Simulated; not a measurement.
# SrTiO3, PBE: a self-consistent calculation at fixed positions

Program: an electronic-structure code (development build), plane waves with its own PAW datasets. The cell is strained, with displaced atoms. It was generated, and needn't be a real material.

## Input

Lengths are in Å, energies in eV and positions fractional. Keys for the starting density, mixing and convergence are left out.

```yaml
crystal:
  lattice:
    - [3.957801, -0.063281, 0.093522]
    - [-0.063281, 3.96242, -0.061924]
    - [0.093522, -0.061924, 3.969328]
  atoms:
    - { symbol: Sr, position: [0.006966, 0.988506, 0.987949] }
    - { symbol: Ti, position: [0.484224, 0.457594, 0.456988] }
    - { symbol: O, position: [0.99008, 0.544707, 0.514091] }
    - { symbol: O, position: [0.424377, 0.980208, 0.532675] }
    - { symbol: O, position: [0.486408, 0.511924, 0.014595] }
kpoints:
  mp_grid: { grid: [5, 5, 5], shift: [0.5, 0.0, 0.0] }
magnetization:
  spin_polarized: false
scf:
  occupations: { method: fermi_dirac }
  lower_state_search: "off"
hamiltonian:
  pseudopotentials: { kind: paw }
  xc: pbe
basis:
  ecutwfc: 420
```

## Result

- Free energy: -7753.8123 eV per cell, -1550.7625 eV per atom (its zero depends on the PAW datasets)
- Energy extrapolated to zero smearing: -7753.8123 eV per cell
- Valence electrons: 40
- k-points at the start of the run: 63
- Spin: not polarised

Electrons near each atom are the smooth valence density's integral over a sphere (radii in Å: Sr 1.40, Ti 1.40, O 0.95). The spheres may overlap, only waves up to 11 Å⁻¹ are summed, and the values aren't ionic charges.

| Atom | Electrons |
|---|---|
| Sr 1 | 8.09 |
| Ti 2 | 11.95 |
| O 3 | 5.69 |
| O 4 | 5.71 |
| O 5 | 5.74 |

Long-wave Fourier components of the smooth valence density, as its integral over the cell times exp(-iG·r), in electrons:

| h k l | d, Å | Re | Im |
|---|---|---|---|
| 0 0 1 | 3.965 | -7.29 | -0.80 |
| 0 1 0 | 3.959 | -7.17 | 0.65 |
| 1 0 0 | 3.953 | -7.00 | -3.61 |
| 1 0 1 | 2.867 | 6.28 | 3.98 |
| 0 1 -1 | 2.845 | 6.99 | -2.38 |
| 1 -1 0 | 2.842 | 7.19 | -3.97 |
| 0 1 1 | 2.760 | 5.42 | 3.62 |
| 1 1 0 | 2.755 | 6.97 | 1.09 |
| 1 0 -1 | 2.736 | 5.60 | -0.37 |
| 1 -1 1 | 2.372 | 8.58 | 0.98 |
| 1 1 1 | 2.275 | 8.84 | -3.05 |
| 1 -1 -1 | 2.252 | 7.55 | 6.06 |
| 1 1 -1 | 2.251 | 6.97 | 1.81 |
| 0 0 2 | 1.982 | 14.9 | 0.44 |

This state isn't known to be the ground state.
